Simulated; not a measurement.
# Cu2F4, PBE: a self-consistent calculation at fixed positions

Program: an electronic-structure code (development build), plane waves with its own PAW datasets. The cell is a known structure type with other elements put in, at an estimated volume. It was generated, and needn't be a real material.

## Input

Lengths are in Å, energies in eV and positions fractional. Keys for the starting density, mixing and convergence are left out.

```yaml
crystal:
  lattice:
    - [4.84740229, 0.0, 0.0]
    - [0.0, 4.84740229, 0.0]
    - [0.0, 0.0, 3.18644803]
  atoms:
    - { symbol: Cu, position: [0.0, 0.0, 0.0], spin: 1.0 }
    - { symbol: Cu, position: [0.5, 0.5, 0.5], spin: 1.0 }
    - { symbol: F, position: [0.304, 0.304, 0.0] }
    - { symbol: F, position: [0.696, 0.696, 0.0] }
    - { symbol: F, position: [0.804, 0.196, 0.5] }
    - { symbol: F, position: [0.196, 0.804, 0.5] }
kpoints:
  mp_grid: { grid: [4, 4, 6], shift: [0.5, 0.5, 0.0] }
magnetization:
  spin_polarized: true
scf:
  occupations: { method: fermi_dirac }
hamiltonian:
  pseudopotentials: { kind: paw }
  xc: pbe
basis:
  ecutwfc: 420
```

## Result

- Free energy: -16481.6561 eV per cell, -2746.9427 eV per atom (its zero depends on the PAW datasets)
- Energy extrapolated to zero smearing: -16481.6082 eV per cell
- Valence electrons: 66
- k-points at the start of the run: 12
- Spin: collinear
- Total spin moment of the cell: about 2.0 μB

Electrons near each atom are the smooth valence density's integral over a sphere (radii in Å: Cu 1.40, F 0.96). The spheres may overlap, only waves up to 11 Å⁻¹ are summed, and the values aren't ionic charges. The spin moments are the program's own, from other spheres that don't overlap.

| Atom | Electrons | Spin moment, μB |
|---|---|---|
| Cu 1 | 18.37 | 0.73 |
| Cu 2 | 18.37 | 0.73 |
| F 3 | 6.69 | 0.13 |
| F 4 | 6.69 | 0.13 |
| F 5 | 6.69 | 0.13 |
| F 6 | 6.69 | 0.13 |

Long-wave Fourier components of the smooth valence density, as its integral over the cell times exp(-iG·r), in electrons:

| h k l | d, Å | Re | Im |
|---|---|---|---|
| 1 1 0 | 3.428 | 32.8 | 0.00 |
| 1 -1 0 | 3.428 | 32.8 | 0.00 |
| 0 1 1 | 2.663 | 20.5 | 0.00 |
| 0 1 -1 | 2.663 | 20.5 | 0.00 |
| 1 0 1 | 2.663 | 20.5 | 0.00 |
| 1 0 -1 | 2.663 | 20.5 | 0.00 |
| 0 2 0 | 2.424 | 11.2 | 0.00 |
| 2 0 0 | 2.424 | 11.2 | 0.00 |
| 1 1 1 | 2.334 | -16.4 | 0.00 |
| 1 1 -1 | 2.334 | -16.4 | 0.00 |
| 1 -1 1 | 2.334 | 16.4 | 0.00 |
| 1 -1 -1 | 2.334 | 16.4 | 0.00 |
| 1 2 0 | 2.168 | 10.2 | 0.00 |
| 1 -2 0 | 2.168 | -10.2 | 0.00 |

This state isn't known to be the ground state.
